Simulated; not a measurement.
# Se2AlLi, r2SCAN: a self-consistent calculation at fixed positions

Program: an electronic-structure code (development build), plane waves with its own PAW datasets. The cell is a known structure type with other elements put in, at an estimated volume. It was generated, and needn't be a real material.

## Input

Lengths are in Å, energies in eV and positions fractional. Keys for the starting density, mixing and convergence are left out.

```yaml
crystal:
  lattice:
    - [4.254637, 0.0, 0.0]
    - [-2.127318, 3.684624, 0.0]
    - [0.0, 0.0, 6.737537]
  atoms:
    - { symbol: Se, position: [0.6667, 0.3333, 0.1275] }
    - { symbol: Se, position: [0.3333, 0.6667, 0.6173] }
    - { symbol: Al, position: [0.3333, 0.6667, 0.0] }
    - { symbol: Li, position: [0.0, 0.0, 0.4004] }
kpoints:
  mp_grid: { grid: [5, 5, 3], shift: [0.0, 0.0, 0.0] }
magnetization:
  spin_polarized: false
scf:
  occupations: { method: methfessel_paxton, width: 0.0503 }
  lower_state_search: "off"
hamiltonian:
  pseudopotentials: { kind: paw }
  xc: r2scan
basis:
  ecutwfc: 500
```

## Result

- Free energy: -11704.7018 eV per cell, -2926.1755 eV per atom (its zero depends on the PAW datasets)
- Energy extrapolated to zero smearing: -11704.7018 eV per cell
- Valence electrons: 38
- k-points at the start of the run: 24
- Spin: not polarised

Electrons near each atom are the smooth valence density's integral over a sphere (radii in Å: Se 1.40, Al 1.40, Li 1.40). The spheres may overlap, only waves up to 11 Å⁻¹ are summed, and the values aren't ionic charges.

| Atom | Electrons |
|---|---|
| Se 1 | 15.05 |
| Se 2 | 14.93 |
| Al 3 | 1.79 |
| Li 4 | 2.36 |

Long-wave Fourier components of the smooth valence density, as the integral over the cell of the density times exp(-iG·r), in electrons:

| h k l | d, Å | Re | Im |
|---|---|---|---|
| 0 0 1 | 6.737 | -0.95 | -1.84 |
| 0 1 0 | 3.685 | -10.7 | 0.65 |
| 1 0 0 | 3.685 | -10.7 | -0.65 |
| 1 -1 0 | 3.685 | -10.8 | 0.65 |
| 0 0 2 | 3.369 | 1.97 | -21.5 |
| 0 1 1 | 3.233 | -15.3 | -14.5 |
| 0 1 -1 | 3.233 | 12.2 | -12.9 |
| 1 0 1 | 3.233 | 12.2 | 12.9 |
| 1 0 -1 | 3.233 | -15.3 | 14.5 |
| 1 -1 1 | 3.233 | -15.3 | -14.5 |
| 1 -1 -1 | 3.233 | 12.2 | -12.9 |
| 0 1 2 | 2.486 | 0.07 | 12.1 |
| 0 1 -2 | 2.486 | 0.24 | -9.85 |
| 1 0 2 | 2.486 | 0.24 | 9.85 |

This state isn't known to be the ground state.
